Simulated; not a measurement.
# Sn8Pd2, PBE: a self-consistent calculation at fixed positions

Program: an electronic-structure code (development build), plane waves with its own PAW datasets. The cell is strained, with displaced atoms. It was generated, and needn't be a real material.

## Input

Lengths are in Å, energies in eV and positions fractional. Keys for the starting density, mixing and convergence are left out.

```yaml
crystal:
  lattice:
    - [-6.305333, 0.002654, 0.00367]
    - [0.002676, -6.364954, 0.010635]
    - [-0.004626, 3.173028, 5.603577]
  atoms:
    - { symbol: Sn, position: [0.833648, 0.792351, 0.262013] }
    - { symbol: Sn, position: [0.17139, 0.445405, 0.263691] }
    - { symbol: Sn, position: [0.65962, 0.310419, 0.274012] }
    - { symbol: Sn, position: [0.327468, 0.975507, 0.275804] }
    - { symbol: Pd, position: [0.997965, 0.007237, 0.000782] }
    - { symbol: Pd, position: [0.49609, 0.499396, 0.99701] }
    - { symbol: Sn, position: [0.67173, 0.706478, 0.752219] }
    - { symbol: Sn, position: [0.331352, 0.05047, 0.751976] }
    - { symbol: Sn, position: [0.82747, 0.217259, 0.759727] }
    - { symbol: Sn, position: [0.154838, 0.556293, 0.756137] }
kpoints:
  mp_grid: { grid: [3, 3, 3], shift: [0.0, 0.0, 0.0] }
magnetization:
  spin_polarized: false
scf:
  occupations: { method: fermi_dirac }
  lower_state_search: "off"
hamiltonian:
  pseudopotentials: { kind: paw }
  xc: pbe
basis:
  ecutwfc: 420
```

## Result

- Free energy: -62141.0612 eV per cell, -6214.1061 eV per atom (its zero depends on the PAW datasets)
- Energy extrapolated to zero smearing: -62140.9942 eV per cell
- Valence electrons: 148
- k-points at the start of the run: 14
- Spin: not polarised

Electrons near each atom are the smooth valence density's integral over a sphere (radii in Å: Sn 1.40, Pd 1.40). The spheres may overlap, only waves up to 11 Å⁻¹ are summed, and the values aren't ionic charges.

| Atom | Electrons |
|---|---|
| Sn 1 | 12.23 |
| Sn 2 | 12.29 |
| Sn 3 | 12.27 |
| Sn 4 | 12.26 |
| Pd 5 | 17.52 |
| Pd 6 | 17.49 |
| Sn 7 | 12.29 |
| Sn 8 | 12.29 |
| Sn 9 | 12.29 |
| Sn 10 | 12.29 |

Long-wave Fourier components of the smooth valence density, as its integral over the cell times exp(-iG·r), in electrons:

| h k l | d, Å | Re | Im |
|---|---|---|---|
| 1 0 0 | 6.305 | 0.47 | -0.07 |
| 0 0 1 | 5.609 | 27.4 | 0.56 |
| 0 1 0 | 5.544 | -1.35 | -2.26 |
| 0 1 -1 | 5.528 | 1.16 | -0.17 |
| 1 0 1 | 4.193 | -0.03 | 0.91 |
| 1 0 -1 | 4.188 | 2.40 | -0.23 |
| 1 -1 0 | 4.164 | 16.5 | -3.24 |
| 1 1 0 | 4.163 | 12.8 | -0.60 |
| 1 -1 1 | 4.159 | 15.5 | -0.79 |
| 1 1 -1 | 4.154 | 15.6 | -0.63 |
| 0 1 1 | 3.229 | -1.90 | -0.49 |
| 0 1 -2 | 3.219 | -0.65 | 0.35 |
| 0 2 -1 | 3.183 | -12.8 | -0.93 |
| 2 0 0 | 3.153 | -9.97 | -0.20 |

This state isn't known to be the ground state.
